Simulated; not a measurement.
# Sr2Te2Bi2S4, a composed functional: a self-consistent calculation at fixed positions

Program: an electronic-structure code (development build), plane waves with its own PAW datasets. The cell is a known structure type with other elements put in, at an estimated volume. It was generated, and needn't be a real material.

## Input

Lengths are in Å, energies in eV and positions fractional. Keys for the starting density, mixing and convergence are left out.

```yaml
crystal:
  lattice:
    - [4.302639, 0.0, 0.0]
    - [0.0, 4.302639, 0.0]
    - [0.0, 0.0, 14.571379]
  atoms:
    - { symbol: Sr, position: [0.25, 0.25, 0.1025] }
    - { symbol: Sr, position: [0.75, 0.75, 0.8975] }
    - { symbol: Te, position: [0.75, 0.25, 0.0] }
    - { symbol: Te, position: [0.25, 0.75, 0.0] }
    - { symbol: Bi, position: [0.25, 0.25, 0.6286] }
    - { symbol: Bi, position: [0.75, 0.75, 0.3714] }
    - { symbol: S, position: [0.25, 0.25, 0.379] }
    - { symbol: S, position: [0.75, 0.75, 0.621] }
    - { symbol: S, position: [0.25, 0.25, 0.811] }
    - { symbol: S, position: [0.75, 0.75, 0.189] }
kpoints:
  mp_grid: { grid: [4, 4, 2], shift: [0.0, 0.0, 0.5] }
magnetization:
  spin_polarized: false
scf:
  occupations: { method: fermi_dirac }
  lower_state_search: "off"
hamiltonian:
  pseudopotentials: { kind: paw }
  xc: { exchange: r2scan, correlation: pbe }
basis:
  ecutwfc: 500
```

## Result

- Free energy: -49538.9860 eV per cell, -4953.8986 eV per atom (its zero depends on the PAW datasets)
- Energy extrapolated to zero smearing: -49538.9352 eV per cell
- Valence electrons: 106
- k-points at the start of the run: 6
- Spin: not polarised

Electrons near each atom are the smooth valence density's integral over a sphere (radii in Å: Sr 1.40, Te 1.40, Bi 1.40, S 1.32). The spheres may overlap, only waves up to 11 Å⁻¹ are summed, and the values aren't ionic charges.

| Atom | Electrons |
|---|---|
| Sr 1 | 8.56 |
| Sr 2 | 8.56 |
| Te 3 | 14.67 |
| Te 4 | 14.67 |
| Bi 5 | 12.46 |
| Bi 6 | 12.46 |
| S 7 | 5.16 |
| S 8 | 5.16 |
| S 9 | 5.26 |
| S 10 | 5.26 |

Long-wave Fourier components of the smooth valence density, as its integral over the cell times exp(-iG·r), in electrons:

| h k l | d, Å | Re | Im |
|---|---|---|---|
| 0 0 1 | 14.571 | 22.4 | 0.00 |
| 0 0 2 | 7.286 | 25.1 | 0.00 |
| 0 0 3 | 4.857 | 34.8 | 0.00 |
| 0 1 1 | 4.127 | 9.05 | 0.00 |
| 0 1 -1 | 4.127 | -9.05 | 0.00 |
| 1 0 1 | 4.127 | 9.05 | 0.00 |
| 1 0 -1 | 4.127 | -9.05 | 0.00 |
| 0 1 2 | 3.705 | -17.8 | 0.00 |
| 0 1 -2 | 3.705 | 17.8 | 0.00 |
| 1 0 2 | 3.705 | -17.8 | 0.00 |
| 1 0 -2 | 3.705 | 17.8 | 0.00 |
| 0 0 4 | 3.643 | -12.6 | 0.00 |
| 0 1 3 | 3.221 | -5.45 | 0.00 |
| 0 1 -3 | 3.221 | 5.45 | 0.00 |

This state isn't known to be the ground state.
